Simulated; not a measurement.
# Ni2P2, PBE: a self-consistent calculation at fixed positions

Program: an electronic-structure code (development build), plane waves with its own PAW datasets. The cell is a known structure type with other elements put in, at an estimated volume. It was generated, and needn't be a real material.

## Input

Lengths are in Å, energies in eV and positions fractional. Keys for the starting density, mixing and convergence are left out.

```yaml
crystal:
  lattice:
    - [1.746851, 3.025632, 0.0]
    - [-1.746851, 3.025632, 0.0]
    - [0.0, 0.0, 4.858399]
  atoms:
    - { symbol: Ni, position: [0.0, 0.0, 0.0] }
    - { symbol: Ni, position: [0.0, 0.0, 0.5] }
    - { symbol: P, position: [0.33333, 0.33334, 0.25] }
    - { symbol: P, position: [0.66666, 0.66667, 0.75] }
kpoints:
  mp_grid: { grid: [6, 6, 4], shift: [0.0, 0.0, 0.5] }
magnetization:
  spin_polarized: false
scf:
  occupations: { method: methfessel_paxton, width: 0.1188 }
  lower_state_search: "off"
hamiltonian:
  pseudopotentials: { kind: paw }
  xc: pbe
basis:
  ecutwfc: 420
```

## Result

- Free energy: -13192.3951 eV per cell, -3298.0988 eV per atom (its zero depends on the PAW datasets)
- Energy extrapolated to zero smearing: -13192.3953 eV per cell
- Valence electrons: 46
- k-points at the start of the run: 14
- Spin: not polarised

Electrons near each atom are the smooth valence density's integral over a sphere (radii in Å: Ni 1.38, P 1.39). The spheres may overlap, only waves up to 11 Å⁻¹ are summed, and the values aren't ionic charges.

| Atom | Electrons |
|---|---|
| Ni 1 | 18.24 |
| Ni 2 | 18.24 |
| P 3 | 4.76 |
| P 4 | 4.76 |

Long-wave Fourier components of the smooth valence density, as the integral over the cell of the density times exp(-iG·r), in electrons:

| h k l | d, Å | Re | Im |
|---|---|---|---|
| 0 1 0 | 3.026 | 25.5 | 0.00 |
| 1 0 0 | 3.026 | 25.5 | 0.00 |
| 1 1 0 | 3.026 | 25.5 | 0.00 |
| 0 1 1 | 2.568 | -1.95 | 0.00 |
| 0 1 -1 | 2.568 | 1.95 | 0.00 |
| 1 0 1 | 2.568 | -1.95 | 0.00 |
| 1 0 -1 | 2.568 | 1.95 | 0.00 |
| 1 1 1 | 2.568 | 1.95 | 0.00 |
| 1 1 -1 | 2.568 | -1.95 | 0.00 |
| 0 0 2 | 2.429 | 22.3 | 0.00 |
| 0 1 2 | 1.894 | 20.1 | 0.00 |
| 0 1 -2 | 1.894 | 20.1 | 0.00 |
| 1 0 2 | 1.894 | 20.1 | 0.00 |
| 1 0 -2 | 1.894 | 20.1 | 0.00 |

This state isn't known to be the ground state. Spin polarisation was switched off, and a magnetic state may lie much lower.
